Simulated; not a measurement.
# O2HNa2, a composed functional: a self-consistent calculation at fixed positions

Program: an electronic-structure code (development build), plane waves with its own PAW datasets. The cell is a crystal's, with a point defect. It was generated, and needn't be a real material.

## Input

Lengths are in Å, energies in eV and positions fractional. Keys for the starting density, mixing and convergence are left out.

```yaml
crystal:
  lattice:
    - [3.257242, -0.012535, -0.012396]
    - [-0.01291, 3.290415, 0.07698]
    - [1.22084, 0.122968, 5.489985]
  atoms:
    - { symbol: O, position: [0.170558, 0.230241, 0.235274] }
    - { symbol: O, position: [0.851405, 0.735659, 0.760791] }
    - { symbol: H, position: [0.069155, 0.258391, 0.389661] }
    - { symbol: Na, position: [0.317442, 0.247, 0.822178] }
    - { symbol: Na, position: [0.683722, 0.748181, 0.185344] }
kpoints:
  mp_grid: { grid: [6, 6, 4], shift: [0.0, 0.0, 0.5] }
magnetization:
  spin_polarized: false
scf:
  occupations: { method: fermi_dirac, width: 0.0926 }
  lower_state_search: "off"
hamiltonian:
  pseudopotentials: { kind: paw }
  xc: { exchange: { b88: 0.16, slater: 0.84 }, correlation: lda }
basis:
  ecutwfc: 420
```

## Result

- Free energy: -4076.5444 eV per cell, -815.3089 eV per atom (its zero depends on the PAW datasets)
- Energy extrapolated to zero smearing: -4076.4685 eV per cell
- Valence electrons: 31
- k-points at the start of the run: 72
- Spin: not polarised

Electrons near each atom are the smooth valence density's integral over a sphere (radii in Å: O 0.95, H 0.66, Na 1.40). The spheres may overlap, only waves up to 11 Å⁻¹ are summed, and the values aren't ionic charges.

| Atom | Electrons |
|---|---|
| O 1 | 5.89 |
| O 2 | 5.38 |
| H 3 | 1.35 |
| Na 4 | 8.50 |
| Na 5 | 8.52 |

Long-wave Fourier components of the smooth valence density, as the integral over the cell of the density times exp(-iG·r), in electrons:

| h k l | d, Å | Re | Im |
|---|---|---|---|
| 0 0 1 | 5.490 | 6.98 | -0.72 |
| 0 1 0 | 3.288 | 0.20 | -0.61 |
| 1 0 0 | 3.182 | -0.03 | -0.64 |
| 1 0 1 | 3.050 | 1.08 | -0.02 |
| 0 1 1 | 2.880 | 2.95 | -0.79 |
| 0 1 -1 | 2.764 | -2.92 | 0.68 |
| 0 0 2 | 2.745 | -16.7 | 0.61 |
| 1 0 -1 | 2.528 | -5.59 | -0.33 |
| 1 0 2 | 2.341 | 6.76 | 0.08 |
| 1 -1 0 | 2.307 | 16.8 | -0.84 |
| 1 1 0 | 2.267 | -16.6 | -0.74 |
| 1 1 1 | 2.246 | -13.0 | 0.35 |
| 1 -1 1 | 2.226 | 12.7 | -1.47 |
| 0 1 2 | 2.157 | 7.68 | -0.30 |

This state isn't known to be the ground state.
